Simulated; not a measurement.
# Au4Pt6S4, r2SCAN: a self-consistent calculation at fixed positions

Program: an electronic-structure code (development build), plane waves with its own PAW datasets. The cell is a known structure type with other elements put in, at an estimated volume. It was generated, and needn't be a real material.

## Input

Lengths are in Å, energies in eV and positions fractional. Keys for the starting density, mixing and convergence are left out.

```yaml
crystal:
  lattice:
    - [-3.969835, 3.969835, 3.969835]
    - [3.969835, -3.969835, 3.969835]
    - [3.969835, 3.969835, -3.969835]
  atoms:
    - { symbol: Au, position: [0.5, 0.0, 0.4864] }
    - { symbol: Au, position: [0.0136, 0.0136, 0.0136] }
    - { symbol: Au, position: [0.0, 0.4864, 0.5] }
    - { symbol: Au, position: [0.4864, 0.5, 0.0] }
    - { symbol: Pt, position: [0.25, 0.5367, 0.2867] }
    - { symbol: Pt, position: [0.75, 0.9633, 0.2133] }
    - { symbol: Pt, position: [0.2867, 0.25, 0.5367] }
    - { symbol: Pt, position: [0.2133, 0.75, 0.9633] }
    - { symbol: Pt, position: [0.5367, 0.2867, 0.25] }
    - { symbol: Pt, position: [0.9633, 0.2133, 0.75] }
    - { symbol: S, position: [0.9484, 0.5, 0.0] }
    - { symbol: S, position: [0.0, 0.9484, 0.5] }
    - { symbol: S, position: [0.5516, 0.5516, 0.5516] }
    - { symbol: S, position: [0.5, 0.0, 0.9484] }
kpoints:
  mp_grid: { grid: [3, 3, 3], shift: [0.5, 0.5, 0.5] }
magnetization:
  spin_polarized: false
scf:
  occupations: { method: fermi_dirac, width: 0.0357 }
  lower_state_search: "off"
hamiltonian:
  pseudopotentials: { kind: paw }
  xc: r2scan
basis:
  ecutwfc: 500
```

## Result

- Free energy: -131495.8854 eV per cell, -9392.5632 eV per atom (its zero depends on the PAW datasets)
- Energy extrapolated to zero smearing: -131495.8666 eV per cell
- Valence electrons: 208
- k-points at the start of the run: 4
- Spin: not polarised

Electrons near each atom are the smooth valence density's integral over a sphere (radii in Å: Au 1.40, Pt 1.40, S 1.32). The spheres may overlap, only waves up to 11 Å⁻¹ are summed, and the values aren't ionic charges.

| Atom | Electrons |
|---|---|
| Au 1 | 17.89 |
| Au 2 | 17.89 |
| Au 3 | 17.89 |
| Au 4 | 17.89 |
| Pt 5 | 17.36 |
| Pt 6 | 17.36 |
| Pt 7 | 17.36 |
| Pt 8 | 17.36 |
| Pt 9 | 17.36 |
| Pt 10 | 17.36 |
| S 11 | 5.90 |
| S 12 | 5.90 |
| S 13 | 5.90 |
| S 14 | 5.90 |

Long-wave Fourier components of the smooth valence density, as its integral over the cell times exp(-iG·r), in electrons:

| h k l | d, Å | Re | Im |
|---|---|---|---|
| 1 0 -1 | 5.614 | 0.00 | -22.7 |
| 1 -1 0 | 5.614 | 0.00 | 22.7 |
| 0 0 1 | 5.614 | 0.00 | -22.7 |
| 0 1 0 | 5.614 | 0.00 | -22.7 |
| 0 1 -1 | 5.614 | 0.00 | 22.7 |
| 1 0 0 | 5.614 | 0.00 | -22.7 |
| 1 1 -1 | 3.970 | 19.0 | 0.00 |
| 1 -1 1 | 3.970 | 19.0 | 0.00 |
| 1 -1 -1 | 3.970 | 19.0 | 0.00 |
| 1 0 -2 | 3.241 | -9.55 | -24.0 |
| 1 -2 0 | 3.241 | 9.55 | 24.0 |
| 2 -1 -1 | 3.241 | -9.55 | 24.0 |
| 0 1 1 | 3.241 | 9.55 | 24.0 |
| 0 1 -2 | 3.241 | 9.55 | 24.0 |

This state isn't known to be the ground state.
